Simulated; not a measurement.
# Sb3CuHf2, HSE06: a self-consistent calculation at fixed positions

Program: an electronic-structure code (development build), plane waves with its own PAW datasets. The cell is strained, with displaced atoms. It was generated, and needn't be a real material.

## Input

Lengths are in Å, energies in eV and positions fractional. Keys for the starting density, mixing and convergence are left out.

```yaml
crystal:
  lattice:
    - [3.877444, -0.075062, 0.167637]
    - [-0.075062, 3.798556, 0.136788]
    - [0.367397, 0.299789, 8.721715]
  atoms:
    - { symbol: Sb, position: [0.553687, 0.576546, 0.003853] }
    - { symbol: Cu, position: [0.979259, 0.961841, 0.990909] }
    - { symbol: Hf, position: [0.021147, 0.565127, 0.776402] }
    - { symbol: Hf, position: [0.473808, 0.072609, 0.247322] }
    - { symbol: Sb, position: [0.941938, 0.461752, 0.354421] }
    - { symbol: Sb, position: [0.52314, 0.955703, 0.626276] }
kpoints:
  mp_grid: { grid: [3, 3, 1], shift: [0, 0, 0] }
magnetization:
  spin_polarized: false
scf:
  occupations: { method: fermi_dirac }
hamiltonian:
  pseudopotentials: { kind: paw }
  xc: hse06
basis:
  ecutwfc: 420
```

## Result

The hybrid ran on the mesh above. Its free energy and density were then corrected to a 5×5×2 mesh, by adding the change that a PBE run showed between the two meshes.

- Free energy: -57532.6326 eV per cell, -9588.7721 eV per atom (its zero depends on the PAW datasets)
- Valence electrons: 116
- k-points at the start of the run: 5
- Spin: not polarised

Electrons near each atom are the smooth valence density's integral over a sphere (radii in Å: Sb 1.40, Cu 1.40, Hf 1.40). The spheres may overlap, only waves up to 11 Å⁻¹ are summed, and the values aren't ionic charges.

| Atom | Electrons |
|---|---|
| Sb 1 | 13.69 |
| Cu 2 | 19.09 |
| Hf 3 | 24.13 |
| Hf 4 | 24.08 |
| Sb 5 | 13.34 |
| Sb 6 | 13.27 |

Long-wave Fourier components of the smooth valence density, as its integral over the cell times exp(-iG·r), in electrons:

| h k l | d, Å | Re | Im |
|---|---|---|---|
| 0 0 1 | 8.680 | 18.4 | -0.72 |
| 0 0 2 | 4.340 | -16.1 | 7.15 |
| 1 0 0 | 3.864 | 5.33 | 5.06 |
| 0 1 0 | 3.789 | 5.66 | 8.27 |
| 1 0 1 | 3.651 | 11.2 | 26.2 |
| 0 1 1 | 3.569 | -17.4 | -9.62 |
| 1 0 -1 | 3.421 | 8.81 | -22.0 |
| 0 1 -1 | 3.383 | 22.4 | 27.0 |
| 1 0 2 | 3.020 | 3.62 | 34.3 |
| 0 1 2 | 2.963 | 9.52 | -11.3 |
| 0 0 3 | 2.893 | 28.0 | 6.53 |
| 1 0 -2 | 2.768 | 6.19 | -15.0 |
| 1 -1 0 | 2.766 | -22.6 | -12.1 |
| 0 1 -2 | 2.756 | 6.00 | 27.9 |

This state isn't known to be the ground state.
